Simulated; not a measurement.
# O4S2Ho4, PBE: a self-consistent calculation at fixed positions

Program: an electronic-structure code (development build), plane waves with its own PAW datasets. The cell is a known structure type with other elements put in, at an estimated volume. It was generated, and needn't be a real material.

## Input

Lengths are in Å, energies in eV and positions fractional. Keys for the starting density, mixing and convergence are left out.

```yaml
crystal:
  lattice:
    - [1.86754762, 3.23468439, 0.0]
    - [-1.86754762, 3.23468439, 0.0]
    - [0.0, 0.0, 13.28550524]
  atoms:
    - { symbol: O, position: [0.3333, 0.3334, 0.0661] }
    - { symbol: O, position: [0.6666, 0.6667, 0.5661] }
    - { symbol: O, position: [0.3333, 0.3334, 0.4339] }
    - { symbol: O, position: [0.6667, 0.6667, 0.9339] }
    - { symbol: S, position: [0.0, 0.0, 0.25] }
    - { symbol: S, position: [0.0, 0.0, 0.75] }
    - { symbol: Ho, position: [0.3333, 0.3334, 0.89298] }
    - { symbol: Ho, position: [0.6666, 0.6667, 0.39298] }
    - { symbol: Ho, position: [0.3333, 0.3334, 0.60702] }
    - { symbol: Ho, position: [0.6667, 0.6667, 0.10702] }
kpoints:
  mp_grid: { grid: [6, 6, 2], shift: [0.0, 0.0, 0.0] }
magnetization:
  spin_polarized: true
scf:
  occupations: { method: fermi_dirac }
hamiltonian:
  pseudopotentials: { kind: paw }
  xc: pbe
basis:
  ecutwfc: 420
```

## Result

- Free energy: -49370.8081 eV per cell, -4937.0808 eV per atom (its zero depends on the PAW datasets)
- Energy extrapolated to zero smearing: -49370.7820 eV per cell
- Valence electrons: 120
- k-points at the start of the run: 40 (the crystal's symmetry wasn't imposed)
- Spin: collinear
- Total spin moment of the cell: about 0.0 μB

Electrons near each atom are the smooth valence density's integral over a sphere (radii in Å: O 0.95, S 1.32, Ho 1.40). The spheres may overlap, only waves up to 11 Å⁻¹ are summed, and the values aren't ionic charges. The spin moments are the program's own, from other spheres that don't overlap.

| Atom | Electrons | Spin moment, μB |
|---|---|---|
| O 1 | 5.75 | 0.02 |
| O 2 | 5.75 | 0.02 |
| O 3 | 5.75 | -0.02 |
| O 4 | 5.75 | -0.02 |
| S 5 | 5.42 | 0.00 |
| S 6 | 5.42 | 0.00 |
| Ho 7 | 18.99 | -3.83 |
| Ho 8 | 18.99 | -3.83 |
| Ho 9 | 18.99 | 3.83 |
| Ho 10 | 18.99 | 3.83 |

Long-wave Fourier components of the smooth valence density, as the integral over the cell of the density times exp(-iG·r), in electrons:

| h k l | d, Å | Re | Im |
|---|---|---|---|
| 0 0 2 | 6.643 | 21.8 | 0.00 |
| 0 0 4 | 3.321 | -47.1 | 0.00 |
| 0 1 0 | 3.235 | -31.9 | 0.01 |
| 1 0 0 | 3.235 | -31.9 | -0.01 |
| 1 1 0 | 3.235 | -31.9 | 0.01 |
| 0 1 1 | 3.143 | 23.4 | -0.01 |
| 0 1 -1 | 3.143 | -23.4 | 0.01 |
| 1 0 1 | 3.143 | 23.4 | 0.01 |
| 1 0 -1 | 3.143 | -23.4 | 0.00 |
| 1 1 1 | 3.143 | -23.4 | 0.01 |
| 1 1 -1 | 3.143 | 23.4 | 0.00 |
| 0 1 2 | 2.908 | -17.1 | 0.00 |
| 0 1 -2 | 2.908 | -17.1 | 0.00 |
| 1 0 2 | 2.908 | -17.1 | -0.01 |

This state isn't known to be the ground state. An open f shell has many self-consistent states, and a run often ends in a higher one.
